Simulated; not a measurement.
# K2Al2S4O16, BLYP: a self-consistent calculation at fixed positions

Program: an electronic-structure code (development build), plane waves with its own PAW datasets. The cell is disordered. It was generated, and needn't be a real material.

## Input

Lengths are in Å, energies in eV and positions fractional. Keys for the starting density, mixing and convergence are left out.

```yaml
crystal:
  lattice:
    - [7.13295, -0.969153, 0.721017]
    - [-0.192135, 6.793422, 0.883852]
    - [1.184415, 0.494744, 7.262634]
  atoms:
    - { symbol: K, position: [0.428297, 0.722799, 0.815532] }
    - { symbol: K, position: [0.91955, 0.674365, 0.844584] }
    - { symbol: Al, position: [0.217309, 0.164649, 0.47937] }
    - { symbol: Al, position: [0.667491, 0.394276, 0.628751] }
    - { symbol: S, position: [0.905167, 0.557863, 0.291748] }
    - { symbol: S, position: [0.627895, 0.249253, 0.019746] }
    - { symbol: S, position: [0.502775, 0.894173, 0.227969] }
    - { symbol: S, position: [0.942581, 0.947035, 0.343925] }
    - { symbol: O, position: [0.707751, 0.989673, 0.921987] }
    - { symbol: O, position: [0.688323, 0.085219, 0.538945] }
    - { symbol: O, position: [0.253913, 0.825176, 0.496663] }
    - { symbol: O, position: [0.876736, 0.245284, 0.175199] }
    - { symbol: O, position: [0.901079, 0.192591, 0.640678] }
    - { symbol: O, position: [0.39599, 0.462272, 0.522531] }
    - { symbol: O, position: [0.167763, 0.380235, 0.751797] }
    - { symbol: O, position: [0.155305, 0.085997, 0.825764] }
    - { symbol: O, position: [0.221273, 0.692105, 0.243617] }
    - { symbol: O, position: [0.134627, 0.888876, 0.068131] }
    - { symbol: O, position: [0.14339, 0.172759, 0.080155] }
    - { symbol: O, position: [0.40781, 0.396775, 0.168214] }
    - { symbol: O, position: [0.629787, 0.28304, 0.34012] }
    - { symbol: O, position: [0.15034, 0.428367, 0.155433] }
    - { symbol: O, position: [0.385328, 0.272005, 0.879465] }
    - { symbol: O, position: [0.914328, 0.020675, 0.042521] }
kpoints:
  mp_grid: { grid: [3, 3, 3], shift: [0.0, 0.0, 0.0] }
magnetization:
  spin_polarized: false
scf:
  occupations: { method: fermi_dirac }
  lower_state_search: "off"
hamiltonian:
  pseudopotentials: { kind: paw }
  xc: blyp
basis:
  ecutwfc: 420
```

## Result

- Free energy: -16847.0716 eV per cell, -701.9613 eV per atom (its zero depends on the PAW datasets)
- Energy extrapolated to zero smearing: -16846.8348 eV per cell
- Valence electrons: 144
- k-points at the start of the run: 14
- Spin: not polarised

Electrons near each atom are the smooth valence density's integral over a sphere (radii in Å: K 1.40, Al 1.40, S 1.32, O 0.95). The spheres may overlap, only waves up to 11 Å⁻¹ are summed, and the values aren't ionic charges.

| Atom | Electrons |
|---|---|
| K 1 | 7.83 |
| K 2 | 7.83 |
| Al 3 | 1.42 |
| Al 4 | 1.69 |
| S 5 | 4.94 |
| S 6 | 4.93 |
| S 7 | 4.83 |
| S 8 | 4.85 |
| O 9 | 5.34 |
| O 10 | 5.29 |
| O 11 | 5.35 |
| O 12 | 5.28 |
| O 13 | 5.32 |
| O 14 | 5.30 |
| O 15 | 5.22 |
| O 16 | 5.27 |
| O 17 | 5.26 |
| O 18 | 5.30 |
| O 19 | 5.26 |
| O 20 | 5.31 |
| O 21 | 5.29 |
| O 22 | 5.27 |
| O 23 | 5.32 |
| O 24 | 5.26 |

Long-wave Fourier components of the smooth valence density, as the integral over the cell of the density times exp(-iG·r), in electrons:

| h k l | d, Å | Re | Im |
|---|---|---|---|
| 0 0 1 | 6.945 | 18.0 | -7.80 |
| 1 0 0 | 6.862 | 9.31 | -11.1 |
| 0 1 0 | 6.588 | 7.90 | -17.1 |
| 1 0 1 | 5.767 | 9.52 | -8.27 |
| 0 1 1 | 5.465 | 5.60 | -0.97 |
| 1 -1 0 | 5.327 | 0.11 | 11.5 |
| 1 1 1 | 4.391 | -4.15 | -10.4 |
| 1 1 0 | 4.331 | 18.7 | 14.1 |
| 1 0 -1 | 4.308 | 8.28 | -1.63 |
| 0 1 -1 | 4.301 | 8.39 | -6.68 |
| 1 -1 1 | 4.289 | 7.96 | 9.25 |
| 1 -1 -1 | 4.167 | 17.7 | -10.5 |
| 1 0 2 | 3.527 | -10.6 | -3.02 |
| 2 0 1 | 3.494 | -0.28 | -5.77 |

This state isn't known to be the ground state.
